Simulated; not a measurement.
# IErS2, a composed functional: a self-consistent calculation at fixed positions

Program: an electronic-structure code (development build), plane waves with its own PAW datasets. The cell is disordered. It was generated, and needn't be a real material.

## Input

Lengths are in Å, energies in eV and positions fractional. Keys for the starting density, mixing and convergence are left out.

```yaml
crystal:
  lattice:
    - [5.498113, -0.179914, 0.691335]
    - [-0.541716, 5.08583, 0.532702]
    - [-0.174438, -0.749094, 4.169343]
  atoms:
    - { symbol: I, position: [0.480369, 0.189204, 0.935397] }
    - { symbol: Er, position: [0.93857, 0.77717, 0.853973] }
    - { symbol: S, position: [0.399227, 0.695995, 0.247037] }
    - { symbol: S, position: [0.84308, 0.245989, 0.398587] }
kpoints:
  mp_grid: { grid: [4, 4, 4], shift: [0.5, 0.0, 0.5] }
magnetization:
  spin_polarized: false
scf:
  occupations: { method: methfessel_paxton, width: 0.0167 }
  lower_state_search: "off"
hamiltonian:
  pseudopotentials: { kind: paw }
  xc: { exchange: { rpw86: 0.13, rpbe: 0.87 }, correlation: lda }
basis:
  ecutwfc: 420
```

## Result

- Free energy: -21621.1468 eV per cell, -5405.2867 eV per atom (its zero depends on the PAW datasets)
- Energy extrapolated to zero smearing: -21621.1465 eV per cell
- Valence electrons: 51
- k-points at the start of the run: 32
- Spin: not polarised

Electrons near each atom are the smooth valence density's integral over a sphere (radii in Å: I 1.40, Er 1.40, S 1.32). The spheres may overlap, only waves up to 11 Å⁻¹ are summed, and the values aren't ionic charges.

| Atom | Electrons |
|---|---|
| I 1 | 14.99 |
| Er 2 | 19.79 |
| S 3 | 5.12 |
| S 4 | 5.18 |

Long-wave Fourier components of the smooth valence density, as its integral over the cell times exp(-iG·r), in electrons:

| h k l | d, Å | Re | Im |
|---|---|---|---|
| 1 0 0 | 5.484 | 2.12 | 6.43 |
| 0 1 0 | 5.094 | 6.88 | 4.97 |
| 0 0 1 | 4.216 | 18.9 | 12.3 |
| 1 -1 0 | 3.974 | 1.46 | -20.2 |
| 1 1 0 | 3.530 | -3.27 | 21.8 |
| 1 0 1 | 3.480 | -7.39 | 8.81 |
| 0 1 -1 | 3.345 | 12.3 | -2.18 |
| 1 0 -1 | 3.221 | 1.68 | -8.17 |
| 0 1 1 | 3.159 | -1.76 | 7.00 |
| 1 -1 1 | 3.054 | 21.5 | -10.6 |
| 1 -1 -1 | 2.753 | -12.1 | -23.0 |
| 2 0 0 | 2.742 | 18.6 | 16.0 |
| 1 1 1 | 2.721 | -23.0 | 9.50 |
| 1 1 -1 | 2.692 | 8.35 | 23.3 |

This state isn't known to be the ground state.
